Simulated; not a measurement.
# Ag4Hg2S4, a composed functional: a self-consistent calculation at fixed positions

Program: an electronic-structure code (development build), plane waves with its own PAW datasets. The cell is strained, with displaced atoms. It was generated, and needn't be a real material.

## Input

Lengths are in Å, energies in eV and positions fractional. Keys for the starting density, mixing and convergence are left out.

```yaml
crystal:
  lattice:
    - [4.355466, -0.013793, 0.081154]
    - [-0.027333, 7.955894, -0.058103]
    - [-1.962556, -0.039037, 6.195777]
  atoms:
    - { symbol: Ag, position: [0.624629, 0.155402, 0.402842] }
    - { symbol: Ag, position: [0.376016, 0.710534, 0.090843] }
    - { symbol: Ag, position: [0.358429, 0.851141, 0.591221] }
    - { symbol: Ag, position: [0.669613, 0.330987, 0.957369] }
    - { symbol: Hg, position: [0.063873, 0.980587, 0.973507] }
    - { symbol: Hg, position: [0.991978, 0.528671, 0.498661] }
    - { symbol: S, position: [0.150231, 0.347434, 0.232615] }
    - { symbol: S, position: [0.723529, 0.876865, 0.217921] }
    - { symbol: S, position: [0.843811, 0.638069, 0.770363] }
    - { symbol: S, position: [0.247954, 0.155185, 0.72679] }
kpoints:
  mp_grid: { grid: [4, 3, 3], shift: [0.5, 0.5, 0.0] }
magnetization:
  spin_polarized: false
scf:
  occupations: { method: fermi_dirac, width: 0.0368 }
  lower_state_search: "off"
hamiltonian:
  pseudopotentials: { kind: paw }
  xc: { exchange: { rpw86: 0.85, slater: 0.15 }, correlation: pbe }
basis:
  ecutwfc: 420
```

## Result

- Free energy: -61681.8223 eV per cell, -6168.1822 eV per atom (its zero depends on the PAW datasets)
- Energy extrapolated to zero smearing: -61681.8223 eV per cell
- Valence electrons: 140
- k-points at the start of the run: 18
- Spin: not polarised

Electrons near each atom are the smooth valence density's integral over a sphere (radii in Å: Ag 1.40, Hg 1.40, S 1.32). The spheres may overlap, only waves up to 11 Å⁻¹ are summed, and the values aren't ionic charges.

| Atom | Electrons |
|---|---|
| Ag 1 | 17.91 |
| Ag 2 | 18.43 |
| Ag 3 | 17.88 |
| Ag 4 | 18.07 |
| Hg 5 | 18.62 |
| Hg 6 | 18.69 |
| S 7 | 5.31 |
| S 8 | 5.72 |
| S 9 | 5.39 |
| S 10 | 5.28 |

Long-wave Fourier components of the smooth valence density, as its integral over the cell times exp(-iG·r), in electrons:

| h k l | d, Å | Re | Im |
|---|---|---|---|
| 0 1 0 | 7.955 | 7.96 | 5.80 |
| 0 0 1 | 6.231 | 3.69 | -2.41 |
| 0 1 -1 | 4.940 | 8.82 | -2.17 |
| 0 1 1 | 4.871 | 2.49 | 1.74 |
| 1 0 0 | 4.176 | -4.96 | -3.60 |
| 1 0 -1 | 4.041 | -5.77 | -7.80 |
| 0 2 0 | 3.978 | -5.36 | 4.47 |
| 1 -1 0 | 3.714 | -37.8 | -11.5 |
| 1 1 0 | 3.682 | 19.7 | -9.72 |
| 1 -1 -1 | 3.604 | 16.1 | -7.68 |
| 1 1 -1 | 3.602 | 28.8 | -11.1 |
| 0 2 -1 | 3.375 | 0.44 | 7.53 |
| 0 2 1 | 3.331 | -18.6 | 20.8 |
| 0 0 2 | 3.115 | 40.6 | -2.14 |

This state isn't known to be the ground state.
